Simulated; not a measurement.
# Ge4Hf4Pt4, PBE with spin-orbit coupling: a self-consistent calculation at fixed positions

Program: an electronic-structure code (development build), plane waves with its own PAW datasets. The cell is a known structure type with other elements put in, at an estimated volume. It was generated, and needn't be a real material.

## Input

Lengths are in Å, energies in eV and positions fractional. Keys for the starting density, mixing and convergence are left out.

```yaml
crystal:
  lattice:
    - [6.63545, 0.0, 0.0]
    - [0.0, 3.934258, 0.0]
    - [0.0, 0.0, 7.605083]
  atoms:
    - { symbol: Ge, position: [0.7573, 0.25, 0.6223] }
    - { symbol: Ge, position: [0.7427, 0.75, 0.1223] }
    - { symbol: Ge, position: [0.2573, 0.25, 0.8777] }
    - { symbol: Ge, position: [0.2427, 0.75, 0.3777] }
    - { symbol: Hf, position: [0.0257, 0.25, 0.1779] }
    - { symbol: Hf, position: [0.4743, 0.75, 0.6779] }
    - { symbol: Hf, position: [0.5257, 0.25, 0.3221] }
    - { symbol: Hf, position: [0.9743, 0.75, 0.8221] }
    - { symbol: Pt, position: [0.1448, 0.25, 0.5631] }
    - { symbol: Pt, position: [0.3552, 0.75, 0.0631] }
    - { symbol: Pt, position: [0.6448, 0.25, 0.9369] }
    - { symbol: Pt, position: [0.8552, 0.75, 0.4369] }
kpoints:
  mp_grid: { grid: [3, 5, 3], shift: [0.5, 0.0, 0.5] }
magnetization:
  noncollinear: true
  spin_orbit: true
scf:
  occupations: { method: fermi_dirac, width: 0.0395 }
hamiltonian:
  pseudopotentials: { kind: paw_fr }
  xc: pbe
basis:
  ecutwfc: 420
```

## Result

- Free energy: -130381.2060 eV per cell, -10865.1005 eV per atom (its zero depends on the PAW datasets)
- Energy extrapolated to zero smearing: -130381.2020 eV per cell
- Valence electrons: 232
- k-points at the start of the run: 12
- Spin: spinor wavefunctions, with every site's spin moment under 0.01 μB

Electrons near each atom are the smooth valence density's integral over a sphere (radii in Å: Ge 1.40, Hf 1.40, Pt 1.40). The spheres may overlap, only waves up to 11 Å⁻¹ are summed, and the values aren't ionic charges.

| Atom | Electrons |
|---|---|
| Ge 1 | 13.57 |
| Ge 2 | 13.57 |
| Ge 3 | 13.57 |
| Ge 4 | 13.57 |
| Hf 5 | 23.98 |
| Hf 6 | 23.98 |
| Hf 7 | 23.98 |
| Hf 8 | 23.98 |
| Pt 9 | 17.27 |
| Pt 10 | 17.27 |
| Pt 11 | 17.27 |
| Pt 12 | 17.27 |

Long-wave Fourier components of the smooth valence density, as its integral over the cell times exp(-iG·r), in electrons:

| h k l | d, Å | Re | Im |
|---|---|---|---|
| 1 0 1 | 5.000 | 3.01 | 0.00 |
| 1 0 -1 | 5.000 | 3.01 | 0.00 |
| 0 0 2 | 3.803 | -10.9 | 0.00 |
| 0 1 1 | 3.494 | -20.2 | 0.00 |
| 0 1 -1 | 3.494 | 20.2 | 0.00 |
| 2 0 0 | 3.318 | 17.7 | 0.00 |
| 1 0 2 | 3.299 | 4.93 | 0.00 |
| 1 0 -2 | 3.299 | -4.93 | 0.00 |
| 1 1 1 | 3.092 | -0.79 | 0.00 |
| 1 1 -1 | 3.092 | -0.79 | 0.00 |
| 1 -1 1 | 3.092 | 0.79 | 0.00 |
| 1 -1 -1 | 3.092 | 0.79 | 0.00 |
| 2 0 1 | 3.041 | -5.95 | 0.00 |
| 2 0 -1 | 3.041 | 5.95 | 0.00 |

This state isn't known to be the ground state.
